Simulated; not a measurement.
# CuHg, a composed functional: a self-consistent calculation at fixed positions

Program: an electronic-structure code (development build), plane waves with its own PAW datasets. The cell is a known structure type with other elements put in, at an estimated volume. It was generated, and needn't be a real material.

## Input

Lengths are in Å, energies in eV and positions fractional. Keys for the starting density, mixing and convergence are left out.

```yaml
crystal:
  lattice:
    - [0.0, 2.781144, 2.781144]
    - [2.781144, 0.0, 2.781144]
    - [2.781144, 2.781144, 0.0]
  atoms:
    - { symbol: Cu, position: [0.25, 0.25, 0.25] }
    - { symbol: Hg, position: [0.0, 0.0, 0.0] }
kpoints:
  mp_grid: { grid: [6, 6, 6], shift: [0.0, 0.0, 0.0] }
magnetization:
  spin_polarized: false
scf:
  occupations: { method: fermi_dirac }
  lower_state_search: "off"
hamiltonian:
  pseudopotentials: { kind: paw }
  xc: { exchange: r2scan, correlation: pbesol }
basis:
  ecutwfc: 500
```

## Result

- Free energy: -20476.5606 eV per cell, -10238.2803 eV per atom (its zero depends on the PAW datasets)
- Energy extrapolated to zero smearing: -20476.5466 eV per cell
- Valence electrons: 39
- k-points at the start of the run: 16
- Spin: not polarised

Electrons near each atom are the smooth valence density's integral over a sphere (radii in Å: Cu 1.40, Hg 1.40). The spheres may overlap, only waves up to 11 Å⁻¹ are summed, and the values aren't ionic charges.

| Atom | Electrons |
|---|---|
| Cu 1 | 18.74 |
| Hg 2 | 18.77 |

Long-wave Fourier components of the smooth valence density, as its integral over the cell times exp(-iG·r), in electrons:

| h k l | d, Å | Re | Im |
|---|---|---|---|
| 0 0 1 | 3.211 | 13.2 | -15.0 |
| 0 1 0 | 3.211 | 13.2 | -15.0 |
| 1 0 0 | 3.211 | 13.2 | -15.0 |
| 1 1 1 | 3.211 | 13.2 | 15.0 |
| 0 1 1 | 2.781 | -2.39 | 0.00 |
| 1 0 1 | 2.781 | -2.39 | 0.00 |
| 1 1 0 | 2.781 | -2.39 | 0.00 |
| 0 1 -1 | 1.967 | 18.9 | 0.00 |
| 1 0 -1 | 1.967 | 18.9 | 0.00 |
| 1 1 2 | 1.967 | 18.9 | 0.00 |
| 1 2 1 | 1.967 | 18.9 | 0.00 |
| 1 -1 0 | 1.967 | 18.9 | 0.00 |
| 2 1 1 | 1.967 | 18.9 | 0.00 |
| 0 1 2 | 1.677 | 5.60 | 9.77 |

This state isn't known to be the ground state.
